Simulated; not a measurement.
# Tl3Ru3, HSE06: a self-consistent calculation at fixed positions

Program: an electronic-structure code (development build), plane waves with its own PAW datasets. The cell is a known structure type with other elements put in, at an estimated volume. It was generated, and needn't be a real material.

## Input

Lengths are in Å, energies in eV and positions fractional. Keys for the starting density, mixing and convergence are left out.

```yaml
crystal:
  lattice:
    - [2.73836731, 4.74298856, 0.0]
    - [-2.73836731, 4.74298856, 0.0]
    - [0.0, 0.0, 4.53284072]
  atoms:
    - { symbol: Tl, position: [0.5, 0.5, 0.0] }
    - { symbol: Tl, position: [0.5, 0.0, 0.0] }
    - { symbol: Tl, position: [0.0, 0.5, 0.0] }
    - { symbol: Ru, position: [0.0, 0.0, 0.0], spin: 2.0 }
    - { symbol: Ru, position: [0.3333, 0.3334, 0.5], spin: 2.0 }
    - { symbol: Ru, position: [0.6666, 0.6667, 0.5], spin: 2.0 }
kpoints:
  mp_grid: { grid: [4, 4, 4], shift: [0, 0, 0] }
magnetization:
  spin_polarized: true
scf:
  occupations: { method: fermi_dirac }
hamiltonian:
  pseudopotentials: { kind: paw }
  xc: hse06
basis:
  ecutwfc: 420
```

## Result

- Free energy: -51975.6238 eV per cell, -8662.6040 eV per atom (its zero depends on the PAW datasets)
- Energy extrapolated to zero smearing: -51975.5894 eV per cell
- Valence electrons: 87
- k-points at the start of the run: 21
- Spin: collinear
- Total spin moment of the cell: about 3.6 μB

Electrons near each atom are the smooth valence density's integral over a sphere (radii in Å: Tl 1.40, Ru 1.40). The spheres may overlap, only waves up to 11 Å⁻¹ are summed, and the values aren't ionic charges. The spin moments are the program's own, from other spheres that don't overlap.

| Atom | Electrons | Spin moment, μB |
|---|---|---|
| Tl 1 | 11.77 | -0.05 |
| Tl 2 | 11.77 | -0.05 |
| Tl 3 | 11.77 | -0.05 |
| Ru 4 | 14.98 | 1.35 |
| Ru 5 | 15.01 | 1.25 |
| Ru 6 | 15.01 | 1.25 |

Long-wave Fourier components of the smooth valence density, as its integral over the cell times exp(-iG·r), in electrons:

| h k l | d, Å | Re | Im |
|---|---|---|---|
| 0 1 0 | 4.743 | -9.80 | 0.00 |
| 1 0 0 | 4.743 | -9.80 | 0.00 |
| 1 1 0 | 4.743 | -9.79 | 0.00 |
| 0 0 1 | 4.533 | 15.9 | 0.00 |
| 0 1 1 | 3.277 | 13.3 | 0.00 |
| 0 1 -1 | 3.277 | 13.3 | 0.00 |
| 1 0 1 | 3.277 | 13.3 | 0.00 |
| 1 0 -1 | 3.277 | 13.3 | 0.00 |
| 1 1 1 | 3.277 | 13.3 | 0.00 |
| 1 1 -1 | 3.277 | 13.3 | 0.00 |
| 1 -1 0 | 2.738 | 20.3 | 0.01 |
| 1 2 0 | 2.738 | 20.3 | -0.01 |
| 2 1 0 | 2.738 | 20.3 | 0.01 |
| 0 2 0 | 2.372 | 15.3 | 0.00 |

This state isn't known to be the ground state.
